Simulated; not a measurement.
# BaPdSi3, PBE with spin-orbit coupling: a self-consistent calculation at fixed positions

Program: an electronic-structure code (development build), plane waves with its own PAW datasets. The cell is a known structure type with other elements put in, then strained and with its atoms displaced. It was generated, and needn't be a real material.

## Input

Lengths are in Å, energies in eV and positions fractional. Keys for the starting density, mixing and convergence are left out.

```yaml
crystal:
  lattice:
    - [0.100739, 4.311102, 0.113204]
    - [4.376986, 0.100739, 0.003646]
    - [2.234774, 2.078988, -4.678184]
  atoms:
    - { symbol: Ba, position: [0.999588, 0.974191, 0.018038] }
    - { symbol: Pd, position: [0.668199, 0.638826, 0.671465], spin: 1, spin_axis: [0.40008, 0.37219, -0.8375] }
    - { symbol: Si, position: [0.426362, 0.44261, 0.188403] }
    - { symbol: Si, position: [0.752201, 0.213838, 0.489996] }
    - { symbol: Si, position: [0.174154, 0.73015, 0.512028] }
kpoints:
  mp_grid: { grid: [5, 5, 4], shift: [0.0, 0.0, 0.5] }
magnetization:
  noncollinear: true
  spin_orbit: true
scf:
  occupations: { method: gaussian, width: 0.0748 }
hamiltonian:
  pseudopotentials: { kind: paw_fr }
  xc: pbe
basis:
  ecutwfc: 420
```

## Result

- Free energy: -14837.1057 eV per cell, -2967.4211 eV per atom (its zero depends on the PAW datasets)
- Energy extrapolated to zero smearing: -14837.1040 eV per cell
- Valence electrons: 40
- k-points at the start of the run: 100
- Spin: spinor wavefunctions, with every site's spin moment under 0.01 μB

Electrons near each atom are the smooth valence density's integral over a sphere (radii in Å: Ba 1.40, Pd 1.40, Si 1.40). The spheres may overlap, only waves up to 11 Å⁻¹ are summed, and the values aren't ionic charges.

| Atom | Electrons |
|---|---|
| Ba 1 | 7.60 |
| Pd 2 | 17.99 |
| Si 3 | 3.44 |
| Si 4 | 3.63 |
| Si 5 | 4.02 |

Long-wave Fourier components of the smooth valence density, as its integral over the cell times exp(-iG·r), in electrons:

| h k l | d, Å | Re | Im |
|---|---|---|---|
| 0 0 1 | 4.732 | -4.71 | 10.2 |
| 1 0 0 | 3.998 | -2.37 | 11.5 |
| 0 1 1 | 3.970 | -1.66 | -11.3 |
| 0 1 0 | 3.970 | -5.40 | 10.9 |
| 1 0 1 | 3.841 | -4.31 | -11.0 |
| 1 1 1 | 3.141 | 14.6 | 0.35 |
| 1 -1 0 | 2.999 | 13.7 | -2.70 |
| 1 1 0 | 2.665 | 0.66 | -8.25 |
| 1 0 -1 | 2.611 | 12.4 | -0.34 |
| 1 -1 -1 | 2.576 | -2.67 | -7.28 |
| 1 1 2 | 2.571 | -2.47 | 7.92 |
| 0 1 2 | 2.559 | 12.8 | 1.59 |
| 0 1 -1 | 2.558 | 12.2 | 2.02 |
| 1 -1 1 | 2.491 | 0.42 | 8.34 |

This state isn't known to be the ground state.
